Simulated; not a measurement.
# BaAlF4, PBE: a self-consistent calculation at fixed positions

Program: an electronic-structure code (development build), plane waves with its own PAW datasets. The cell is a known structure type with other elements put in, at an estimated volume. It was generated, and needn't be a real material.

## Input

Lengths are in Å, energies in eV and positions fractional. Keys for the starting density, mixing and convergence are left out.

```yaml
crystal:
  lattice:
    - [3.593209, 0.0, 0.0]
    - [0.0, 3.593209, 0.0]
    - [0.0, 0.0, 6.19339]
  atoms:
    - { symbol: Ba, position: [0.5, 0.5, 0.5] }
    - { symbol: Al, position: [0.0, 0.0, 0.0] }
    - { symbol: F, position: [0.5, 0.0, 0.0] }
    - { symbol: F, position: [0.0, 0.5, 0.0] }
    - { symbol: F, position: [0.0, 0.0, 0.277] }
    - { symbol: F, position: [0.0, 0.0, 0.723] }
kpoints:
  mp_grid: { grid: [5, 5, 3], shift: [0.0, 0.0, 0.0] }
magnetization:
  spin_polarized: false
scf:
  occupations: { method: fermi_dirac }
  lower_state_search: "off"
hamiltonian:
  pseudopotentials: { kind: paw }
  xc: pbe
basis:
  ecutwfc: 420
```

## Result

- Free energy: -9727.8338 eV per cell, -1621.3056 eV per atom (its zero depends on the PAW datasets)
- Energy extrapolated to zero smearing: -9727.8116 eV per cell
- Valence electrons: 41
- k-points at the start of the run: 12
- Spin: not polarised

Electrons near each atom are the smooth valence density's integral over a sphere (radii in Å: Ba 1.40, Al 1.40, F 0.96). The spheres may overlap, only waves up to 11 Å⁻¹ are summed, and the values aren't ionic charges.

| Atom | Electrons |
|---|---|
| Ba 1 | 7.50 |
| Al 2 | 5.42 |
| F 3 | 6.84 |
| F 4 | 6.84 |
| F 5 | 6.80 |
| F 6 | 6.80 |

Long-wave Fourier components of the smooth valence density, as its integral over the cell times exp(-iG·r), in electrons:

| h k l | d, Å | Re | Im |
|---|---|---|---|
| 0 0 1 | 6.193 | 5.34 | 0.00 |
| 0 1 0 | 3.593 | 8.07 | 0.00 |
| 1 0 0 | 3.593 | 8.07 | 0.00 |
| 0 1 1 | 3.108 | 2.27 | 0.00 |
| 0 1 -1 | 3.108 | 2.27 | 0.00 |
| 1 0 1 | 3.108 | 2.27 | 0.00 |
| 1 0 -1 | 3.108 | 2.27 | 0.00 |
| 0 0 2 | 3.097 | 4.89 | 0.00 |
| 1 1 0 | 2.541 | 2.39 | 0.00 |
| 1 -1 0 | 2.541 | 2.39 | 0.00 |
| 1 1 1 | 2.351 | -12.6 | 0.00 |
| 1 1 -1 | 2.351 | -12.6 | 0.00 |
| 1 -1 1 | 2.351 | -12.6 | 0.00 |
| 1 -1 -1 | 2.351 | -12.6 | 0.00 |

This state isn't known to be the ground state.
